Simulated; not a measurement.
# Hf2Co2, r2SCAN: a self-consistent calculation at fixed positions

Program: an electronic-structure code (development build), plane waves with its own PAW datasets. The cell is strained, with displaced atoms. It was generated, and needn't be a real material.

## Input

Lengths are in Å, energies in eV and positions fractional. Keys for the starting density, mixing and convergence are left out.

```yaml
crystal:
  lattice:
    - [3.113219, -0.06041, -3.060796]
    - [-0.030925, 3.258517, 0.029485]
    - [3.301038, -0.001441, 3.248615]
  atoms:
    - { symbol: Hf, position: [0.004332, 0.497435, 0.49121] }
    - { symbol: Hf, position: [0.497839, 0.525755, 0.980324] }
    - { symbol: Co, position: [0.022388, 0.999172, 0.040727] }
    - { symbol: Co, position: [0.529366, 0.002978, 0.535163] }
kpoints:
  mp_grid: { grid: [4, 6, 4], shift: [0.5, 0.5, 0.5] }
magnetization:
  spin_polarized: false
scf:
  occupations: { method: fermi_dirac }
  lower_state_search: "off"
hamiltonian:
  pseudopotentials: { kind: paw }
  xc: r2scan
basis:
  ecutwfc: 500
```

## Result

- Free energy: -41729.7703 eV per cell, -10432.4426 eV per atom (its zero depends on the PAW datasets)
- Energy extrapolated to zero smearing: -41729.7006 eV per cell
- Valence electrons: 86
- k-points at the start of the run: 48
- Spin: not polarised

Electrons near each atom are the smooth valence density's integral over a sphere (radii in Å: Hf 1.40, Co 1.39). The spheres may overlap, only waves up to 11 Å⁻¹ are summed, and the values aren't ionic charges.

| Atom | Electrons |
|---|---|
| Hf 1 | 24.02 |
| Hf 2 | 24.02 |
| Co 3 | 16.81 |
| Co 4 | 16.83 |

Long-wave Fourier components of the smooth valence density, as its integral over the cell times exp(-iG·r), in electrons:

| h k l | d, Å | Re | Im |
|---|---|---|---|
| 0 0 1 | 4.631 | -0.26 | 0.96 |
| 1 0 0 | 4.364 | 0.10 | -0.22 |
| 0 1 0 | 3.258 | -9.95 | 2.49 |
| 1 0 1 | 3.202 | -12.0 | -13.3 |
| 1 0 -1 | 3.150 | -9.79 | 5.44 |
| 0 1 -1 | 2.665 | 0.47 | 4.55 |
| 0 1 1 | 2.664 | -0.06 | 1.63 |
| 1 -1 0 | 2.645 | -0.19 | 3.68 |
| 1 1 0 | 2.578 | -0.03 | -1.35 |
| 0 0 2 | 2.315 | 46.8 | -4.87 |
| 1 -1 1 | 2.307 | 47.3 | -3.92 |
| 1 -1 -1 | 2.287 | 49.0 | 1.10 |
| 1 1 1 | 2.261 | 46.9 | -8.10 |
| 1 1 -1 | 2.243 | 47.7 | -3.14 |

This state isn't known to be the ground state.
